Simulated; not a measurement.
# Lu5ReS6, r2SCAN with spin-orbit coupling: a self-consistent calculation at fixed positions

Program: an electronic-structure code (development build), plane waves with its own PAW datasets. The cell is a known structure type with other elements put in, at an estimated volume. It was generated, and needn't be a real material.

## Input

Lengths are in Å, energies in eV and positions fractional. Keys for the starting density, mixing and convergence are left out.

```yaml
crystal:
  lattice:
    - [3.302715, 5.07012, 0.0]
    - [3.302715, -5.07012, 0.0]
    - [2.33482, 0.0, -6.079232]
  atoms:
    - { symbol: Lu, position: [0.6667, 0.3333, 0.0] }
    - { symbol: Lu, position: [0.3333, 0.6667, 0.0] }
    - { symbol: Lu, position: [0.8263, 0.1737, 0.5] }
    - { symbol: Lu, position: [0.1737, 0.8263, 0.5] }
    - { symbol: Lu, position: [0.5, 0.5, 0.5] }
    - { symbol: Re, position: [0.0, 0.0, 0.0] }
    - { symbol: S, position: [0.6552, 0.9306, 0.2129] }
    - { symbol: S, position: [0.0694, 0.3448, 0.7871] }
    - { symbol: S, position: [0.3448, 0.0694, 0.7871] }
    - { symbol: S, position: [0.9306, 0.6552, 0.2129] }
    - { symbol: S, position: [0.7974, 0.7974, 0.7994] }
    - { symbol: S, position: [0.2026, 0.2026, 0.2006] }
kpoints:
  mp_grid: { grid: [4, 4, 3], shift: [0.5, 0.5, 0.5] }
magnetization:
  noncollinear: true
  spin_orbit: true
scf:
  occupations: { method: cold, width: 0.1576 }
hamiltonian:
  pseudopotentials: { kind: paw_fr }
  xc: r2scan
basis:
  ecutwfc: 500
```

## Result

- Free energy: -89894.8100 eV per cell, -7491.2342 eV per atom (its zero depends on the PAW datasets)
- Energy extrapolated to zero smearing: -89894.8105 eV per cell
- Valence electrons: 176
- k-points at the start of the run: 16
- Spin: spinor wavefunctions, with every site's spin moment under 0.01 μB

Electrons near each atom are the smooth valence density's integral over a sphere (radii in Å: Lu 1.40, Re 1.40, S 1.32). The spheres may overlap, only waves up to 11 Å⁻¹ are summed, and the values aren't ionic charges.

| Atom | Electrons |
|---|---|
| Lu 1 | 23.19 |
| Lu 2 | 23.19 |
| Lu 3 | 23.01 |
| Lu 4 | 23.01 |
| Lu 5 | 23.13 |
| Re 6 | 15.55 |
| S 7 | 6.05 |
| S 8 | 6.05 |
| S 9 | 6.05 |
| S 10 | 6.05 |
| S 11 | 5.95 |
| S 12 | 5.95 |

Long-wave Fourier components of the smooth valence density, as its integral over the cell times exp(-iG·r), in electrons:

| h k l | d, Å | Re | Im |
|---|---|---|---|
| 0 0 1 | 6.079 | -1.92 | 0.00 |
| 0 1 0 | 5.269 | -5.25 | 0.00 |
| 1 0 0 | 5.269 | -5.25 | 0.00 |
| 1 -1 0 | 5.070 | -6.43 | 0.00 |
| 0 1 1 | 4.770 | -3.59 | 0.00 |
| 1 0 1 | 4.770 | -3.59 | 0.00 |
| 1 -1 1 | 3.894 | -4.60 | 0.00 |
| 1 -1 -1 | 3.894 | -4.60 | 0.00 |
| 0 1 -1 | 3.488 | -8.50 | 0.00 |
| 1 0 -1 | 3.488 | -8.50 | 0.00 |
| 1 1 1 | 3.262 | -9.94 | 0.00 |
| 1 1 0 | 3.083 | 81.8 | 0.00 |
| 0 1 2 | 3.071 | -13.3 | 0.00 |
| 1 0 2 | 3.071 | -13.3 | 0.00 |

This state isn't known to be the ground state.
